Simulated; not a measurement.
# N12Zr4, r2SCAN: a self-consistent calculation at fixed positions

Program: an electronic-structure code (development build), plane waves with its own PAW datasets. The cell is a slab in vacuum. It was generated, and needn't be a real material.

## Input

Lengths are in Å, energies in eV and positions fractional. Keys for the starting density, mixing and convergence are left out.

```yaml
crystal:
  lattice:
    - [3.53331, 0.0, 0.0]
    - [1.828325, 7.469483, 0.0]
    - [0.0, 0.0, 23.44319584]
  atoms:
    - { symbol: "N", position: [0.45541, 0.972986, 0.40317191] }
    - { symbol: "N", position: [0.543139, 0.8959, 0.53621634] }
    - { symbol: "N", position: [0.074629, 0.88486, 0.47418199] }
    - { symbol: "N", position: [0.121077, 0.875658, 0.61316387] }
    - { symbol: "N", position: [0.278645, 0.450938, 0.43655931] }
    - { symbol: "N", position: [0.334743, 0.384522, 0.58033757] }
    - { symbol: "N", position: [0.714531, 0.452929, 0.37291902] }
    - { symbol: "N", position: [0.748732, 0.401507, 0.49445786] }
    - { symbol: "N", position: [0.66964, 0.69398, 0.45659202] }
    - { symbol: "N", position: [0.733198, 0.601999, 0.60070642] }
    - { symbol: "N", position: [0.471681, 0.159713, 0.48814982] }
    - { symbol: "N", position: [0.434913, 0.085796, 0.63742145] }
    - { symbol: Zr, position: [0.92689, 0.205497, 0.41577175] }
    - { symbol: Zr, position: [0.005693, 0.114717, 0.57194505] }
    - { symbol: Zr, position: [0.12096, 0.74998, 0.36257855] }
    - { symbol: Zr, position: [0.184976, 0.680058, 0.52496562] }
kpoints:
  mp_grid: { grid: [5, 3, 1], shift: [0.5, 0.0, 0.0] }
magnetization:
  spin_polarized: false
scf:
  occupations: { method: fermi_dirac, width: 0.039 }
  lower_state_search: "off"
hamiltonian:
  pseudopotentials: { kind: paw }
  xc: r2scan
efield:
  axis: 3
  dipole_correction: true
basis:
  ecutwfc: 500
```

## Result

- Free energy: -21369.9603 eV per cell, -1335.6225 eV per atom (its zero depends on the PAW datasets)
- Energy extrapolated to zero smearing: -21369.9321 eV per cell
- Valence electrons: 108
- k-points at the start of the run: 8
- Spin: not polarised

Electrons near each atom are the smooth valence density's integral over a sphere (radii in Å: N 1.02, Zr 1.40). The spheres may overlap, only waves up to 11 Å⁻¹ are summed, and the values aren't ionic charges.

| Atom | Electrons |
|---|---|
| N 1 | 4.54 |
| N 2 | 4.49 |
| N 3 | 4.59 |
| N 4 | 4.43 |
| N 5 | 4.35 |
| N 6 | 4.27 |
| N 7 | 4.51 |
| N 8 | 4.37 |
| N 9 | 4.40 |
| N 10 | 4.18 |
| N 11 | 4.44 |
| N 12 | 4.37 |
| Zr 13 | 9.90 |
| Zr 14 | 10.04 |
| Zr 15 | 9.49 |
| Zr 16 | 10.15 |

Long-wave Fourier components of the smooth valence density, as its integral over the cell times exp(-iG·r), in electrons:

| h k l | d, Å | Re | Im |
|---|---|---|---|
| 0 0 1 | 23.443 | -92.0 | -5.36 |
| 0 0 2 | 11.722 | 53.2 | 6.20 |
| 0 0 3 | 7.814 | -12.0 | -2.04 |
| 0 1 0 | 7.470 | 6.27 | 5.12 |
| 0 1 1 | 7.117 | -1.64 | 2.02 |
| 0 1 -1 | 7.117 | -8.06 | -8.99 |
| 0 1 2 | 6.299 | -0.94 | -6.92 |
| 0 1 -2 | 6.299 | 3.82 | 7.66 |
| 0 0 4 | 5.861 | -13.6 | -3.54 |
| 0 1 3 | 5.399 | -0.51 | 5.19 |
| 0 1 -3 | 5.399 | 4.66 | -3.92 |
| 0 0 5 | 4.689 | 18.4 | 6.35 |
| 0 1 4 | 4.611 | 3.73 | 2.53 |
| 0 1 -4 | 4.611 | -11.9 | 2.38 |

This state isn't known to be the ground state.
